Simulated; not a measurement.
# Au4Bi2La4, r2SCAN0: a self-consistent calculation at fixed positions

Program: an electronic-structure code (development build), plane waves with its own PAW datasets. The cell is a known structure type with other elements put in, then strained and with its atoms displaced. It was generated, and needn't be a real material.

## Input

Lengths are in Å, energies in eV and positions fractional. Keys for the starting density, mixing and convergence are left out.

```yaml
crystal:
  lattice:
    - [8.183318, -0.003175, -0.00147]
    - [-0.003175, 8.171857, -0.039789]
    - [-0.000727, -0.019685, 4.071495]
  atoms:
    - { symbol: Au, position: [0.361081, 0.879861, 0.962344] }
    - { symbol: Au, position: [0.113163, 0.362659, 0.046831] }
    - { symbol: Au, position: [0.608628, 0.116611, 0.010714] }
    - { symbol: Au, position: [0.857027, 0.65104, 0.99747] }
    - { symbol: Bi, position: [0.009412, 0.986532, 0.971192] }
    - { symbol: Bi, position: [0.492065, 0.516012, 0.048294] }
    - { symbol: La, position: [0.202905, 0.670456, 0.52583] }
    - { symbol: La, position: [0.30513, 0.173648, 0.475163] }
    - { symbol: La, position: [0.83762, 0.321834, 0.482363] }
    - { symbol: La, position: [0.68719, 0.839048, 0.48458] }
kpoints:
  mp_grid: { grid: [1, 1, 3], shift: [0, 0, 0] }
magnetization:
  spin_polarized: false
scf:
  occupations: { method: fermi_dirac }
hamiltonian:
  pseudopotentials: { kind: paw }
  xc: r2scan0
basis:
  ecutwfc: 500
```

## Result

The hybrid ran on the mesh above. Its free energy and density were then corrected to a 3×3×5 mesh, by adding the change that an r2SCAN run showed between the two meshes.

- Free energy: -102526.3309 eV per cell, -10252.6331 eV per atom (its zero depends on the PAW datasets)
- Valence electrons: 150
- k-points at the start of the run: 2
- Spin: not polarised

Electrons near each atom are the smooth valence density's integral over a sphere (radii in Å: Au 1.40, Bi 1.40, La 1.40). The spheres may overlap, only waves up to 11 Å⁻¹ are summed, and the values aren't ionic charges.

| Atom | Electrons |
|---|---|
| Au 1 | 18.03 |
| Au 2 | 18.02 |
| Au 3 | 17.96 |
| Au 4 | 17.96 |
| Bi 5 | 12.93 |
| Bi 6 | 12.91 |
| La 7 | 8.16 |
| La 8 | 8.16 |
| La 9 | 8.10 |
| La 10 | 8.15 |

Long-wave Fourier components of the smooth valence density, as its integral over the cell times exp(-iG·r), in electrons:

| h k l | d, Å | Re | Im |
|---|---|---|---|
| 1 0 0 | 8.183 | 0.13 | -2.74 |
| 0 1 0 | 8.172 | 4.97 | 3.19 |
| 1 -1 0 | 5.785 | -9.63 | 1.00 |
| 1 1 0 | 5.780 | -15.7 | -2.93 |
| 2 0 0 | 4.092 | 3.58 | 1.24 |
| 0 2 0 | 4.086 | 3.07 | 0.43 |
| 0 0 1 | 4.071 | 53.2 | -4.03 |
| 2 -1 0 | 3.660 | 26.6 | 4.82 |
| 0 1 -1 | 3.658 | 10.7 | -4.72 |
| 2 1 0 | 3.658 | -26.5 | -9.32 |
| 1 -2 0 | 3.657 | -28.4 | -10.2 |
| 1 2 0 | 3.654 | 15.3 | 5.83 |
| 1 0 -1 | 3.646 | -2.13 | -0.52 |
| 1 0 1 | 3.645 | 0.35 | 0.94 |

This state isn't known to be the ground state.
